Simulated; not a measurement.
# Ni2Ga2, a composed functional: a self-consistent calculation at fixed positions

Program: an electronic-structure code (development build), plane waves with its own PAW datasets. The cell is a crystal's, with a point defect. It was generated, and needn't be a real material.

## Input

Lengths are in Å, energies in eV and positions fractional. Keys for the starting density, mixing and convergence are left out.

```yaml
crystal:
  lattice:
    - [1.973046, 3.513845, 0.003107]
    - [-1.97058, 3.512421, 0.023764]
    - [-0.024942, 0.018732, 4.801078]
  atoms:
    - { symbol: Ni, position: [0.339609, 0.325247, 0.135394], spin: 2.0 }
    - { symbol: Ni, position: [0.667355, 0.675652, 0.870946], spin: 2.0 }
    - { symbol: Ga, position: [0.98921, 0.001753, 0.006175] }
    - { symbol: Ga, position: [0.670026, 0.659525, 0.37335] }
kpoints:
  mp_grid: { grid: [5, 5, 4], shift: [0, 0, 0] }
magnetization:
  spin_polarized: true
scf:
  occupations: { method: fermi_dirac, width: 0.015 }
hamiltonian:
  pseudopotentials: { kind: paw }
  xc: { preset: r2scan0, exx: 0.163 }
basis:
  ecutwfc: 500
```

## Result

- Free energy: -19265.1970 eV per cell, -4816.2993 eV per atom (its zero depends on the PAW datasets)
- Energy extrapolated to zero smearing: -19265.1969 eV per cell
- Valence electrons: 62
- k-points at the start of the run: 51
- Spin: collinear
- Total spin moment of the cell: about 0.3 μB

Electrons near each atom are the smooth valence density's integral over a sphere (radii in Å: Ni 1.38, Ga 1.40). The spheres may overlap, only waves up to 11 Å⁻¹ are summed, and the values aren't ionic charges. The spin moments are the program's own, from other spheres that don't overlap.

| Atom | Electrons | Spin moment, μB |
|---|---|---|
| Ni 1 | 17.88 | 0.03 |
| Ni 2 | 17.83 | 0.19 |
| Ga 3 | 12.29 | 0.00 |
| Ga 4 | 12.01 | 0.01 |

Long-wave Fourier components of the smooth valence density, as its integral over the cell times exp(-iG·r), in electrons:

| h k l | d, Å | Re | Im |
|---|---|---|---|
| 0 0 1 | 4.801 | 24.9 | -8.65 |
| 1 1 0 | 3.513 | -10.5 | -7.62 |
| 1 0 0 | 3.440 | -9.98 | 9.47 |
| 0 1 0 | 3.438 | -8.69 | 8.07 |
| 1 1 1 | 2.846 | 13.3 | 8.25 |
| 1 1 -1 | 2.825 | -8.94 | 3.34 |
| 0 1 1 | 2.812 | -8.19 | -1.66 |
| 1 0 -1 | 2.803 | 13.7 | -7.42 |
| 1 0 1 | 2.789 | -8.72 | -0.99 |
| 0 1 -1 | 2.778 | 16.0 | -8.02 |
| 0 0 2 | 2.400 | 5.66 | 7.16 |
| 2 1 0 | 2.014 | 35.0 | -0.10 |
| 1 2 0 | 2.013 | 35.0 | 0.23 |
| 1 1 2 | 1.989 | 31.8 | -4.55 |

This state isn't known to be the ground state.
